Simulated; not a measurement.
# Y2Os2Si2NH4, a composed functional: a self-consistent calculation at fixed positions

Program: an electronic-structure code (development build), plane waves with its own PAW datasets. The cell is a stack of two films. It was generated, and needn't be a real material.

## Input

Lengths are in Å, energies in eV and positions fractional. Keys for the starting density, mixing and convergence are left out.

```yaml
crystal:
  lattice:
    - [4.13285, 0.015316, -0.030436]
    - [-1.045052, 4.397725, 0.106744]
    - [-0.058843, 0.167635, 7.922115]
  atoms:
    - { symbol: "Y", position: [0.365672, 0.215911, 0.317824] }
    - { symbol: Os, position: [0.084845, 0.662854, 0.144561] }
    - { symbol: Os, position: [0.664962, 0.797529, 0.414888] }
    - { symbol: Si, position: [0.0301, 0.583248, 0.499232] }
    - { symbol: Si, position: [0.678566, 0.880422, 0.056766] }
    - { symbol: "N", position: [0.823534, 0.813843, 0.868142] }
    - { symbol: "Y", position: [0.333202, 0.305096, 0.647886] }
    - { symbol: H, position: [0.000575, 0.97113, 0.917957] }
    - { symbol: H, position: [0.671797, 0.635271, 0.919525] }
    - { symbol: H, position: [0.667557, 0.948373, 0.794235] }
    - { symbol: H, position: [0.974366, 0.663742, 0.808147] }
kpoints:
  mp_grid: { grid: [5, 4, 3], shift: [0.5, 0.5, 0.0] }
magnetization:
  spin_polarized: false
scf:
  occupations: { method: fermi_dirac }
  lower_state_search: "off"
hamiltonian:
  pseudopotentials: { kind: paw }
  xc: { exchange: { pbe: 0.25, rpw86: 0.75 }, correlation: pbe }
basis:
  ecutwfc: 420
```

## Result

- Free energy: -32366.9280 eV per cell, -2942.4480 eV per atom (its zero depends on the PAW datasets)
- Energy extrapolated to zero smearing: -32366.8431 eV per cell
- Valence electrons: 71
- k-points at the start of the run: 30
- Spin: not polarised

Electrons near each atom are the smooth valence density's integral over a sphere (radii in Å: Y 1.40, Os 1.40, Si 1.40, N 1.02, H 0.66). The spheres may overlap, only waves up to 11 Å⁻¹ are summed, and the values aren't ionic charges.

| Atom | Electrons |
|---|---|
| Y 1 | 9.29 |
| Os 2 | 14.97 |
| Os 3 | 15.22 |
| Si 4 | 4.44 |
| Si 5 | 4.75 |
| N 6 | 5.86 |
| Y 7 | 9.29 |
| H 8 | 1.03 |
| H 9 | 1.07 |
| H 10 | 0.80 |
| H 11 | 0.75 |

Long-wave Fourier components of the smooth valence density, as its integral over the cell times exp(-iG·r), in electrons:

| h k l | d, Å | Re | Im |
|---|---|---|---|
| 0 0 1 | 7.916 | -8.38 | -15.3 |
| 0 1 0 | 4.399 | -2.01 | 15.7 |
| 1 0 0 | 4.024 | -0.43 | -0.97 |
| 0 0 2 | 3.958 | -0.80 | 1.94 |
| 0 1 1 | 3.918 | 7.58 | 7.45 |
| 0 1 -1 | 3.775 | -10.2 | 5.75 |
| 1 0 -1 | 3.594 | 15.6 | -0.15 |
| 1 0 1 | 3.581 | 10.8 | -2.64 |
| 1 -1 0 | 3.376 | 10.7 | -2.60 |
| 1 -1 -1 | 3.148 | -7.91 | -12.6 |
| 1 -1 1 | 3.064 | -13.1 | 1.71 |
| 0 1 2 | 3.008 | -2.89 | 18.1 |
| 0 1 -2 | 2.880 | 5.66 | -2.82 |
| 1 0 -2 | 2.828 | 14.3 | 17.1 |

This state isn't known to be the ground state.
